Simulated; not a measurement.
# PdPtF6, PBE: a self-consistent calculation at fixed positions

Program: an electronic-structure code (development build), plane waves with its own PAW datasets. The cell is strained, with displaced atoms. It was generated, and needn't be a real material.

## Input

Lengths are in Å, energies in eV and positions fractional. Keys for the starting density, mixing and convergence are left out.

```yaml
crystal:
  lattice:
    - [5.030194, -0.006405, 0.031364]
    - [-2.520644, 4.39278, 0.006871]
    - [0.033406, -2.901715, 4.787219]
  atoms:
    - { symbol: Pd, position: [0.008914, 0.982355, 0.993266] }
    - { symbol: Pt, position: [0.499869, 0.971147, 0.501247] }
    - { symbol: F, position: [0.236738, 0.148221, 0.744088] }
    - { symbol: F, position: [0.562696, 0.828299, 0.750455] }
    - { symbol: F, position: [0.881766, 0.447386, 0.725582] }
    - { symbol: F, position: [0.721756, 0.851648, 0.282196] }
    - { symbol: F, position: [0.416911, 0.171423, 0.254628] }
    - { symbol: F, position: [0.108062, 0.552497, 0.292782] }
kpoints:
  mp_grid: { grid: [4, 5, 4], shift: [0.0, 0.0, 0.0] }
magnetization:
  spin_polarized: false
scf:
  occupations: { method: cold, width: 0.0343 }
  lower_state_search: "off"
hamiltonian:
  pseudopotentials: { kind: paw }
  xc: pbe
basis:
  ecutwfc: 420
```

## Result

- Free energy: -24337.8224 eV per cell, -3042.2278 eV per atom (its zero depends on the PAW datasets)
- Energy extrapolated to zero smearing: -24337.8229 eV per cell
- Valence electrons: 78
- k-points at the start of the run: 42
- Spin: not polarised

Electrons near each atom are the smooth valence density's integral over a sphere (radii in Å: Pd 1.40, Pt 1.40, F 0.96). The spheres may overlap, only waves up to 11 Å⁻¹ are summed, and the values aren't ionic charges.

| Atom | Electrons |
|---|---|
| Pd 1 | 17.05 |
| Pt 2 | 17.79 |
| F 3 | 6.67 |
| F 4 | 6.68 |
| F 5 | 6.71 |
| F 6 | 6.83 |
| F 7 | 6.64 |
| F 8 | 6.74 |

Long-wave Fourier components of the smooth valence density, as the integral over the cell of the density times exp(-iG·r), in electrons:

| h k l | d, Å | Re | Im |
|---|---|---|---|
| 0 0 1 | 4.802 | -3.81 | 1.04 |
| 1 0 0 | 4.191 | -1.58 | -1.31 |
| 0 1 -1 | 4.187 | -0.47 | -2.33 |
| 1 -1 0 | 4.175 | -1.75 | 0.87 |
| 0 1 0 | 3.765 | 26.8 | 3.66 |
| 1 -1 1 | 3.745 | 26.4 | -4.40 |
| 1 0 -1 | 3.704 | 25.0 | -2.74 |
| 1 0 1 | 2.798 | 18.4 | 0.29 |
| 1 -1 -1 | 2.771 | 21.5 | -4.83 |
| 0 1 -2 | 2.770 | 21.6 | 2.57 |
| 1 -2 1 | 2.532 | 6.99 | -5.87 |
| 1 1 -1 | 2.526 | 1.74 | -0.23 |
| 2 -1 0 | 2.515 | 3.72 | -6.24 |
| 0 1 1 | 2.420 | 4.41 | -0.78 |

This state isn't known to be the ground state.
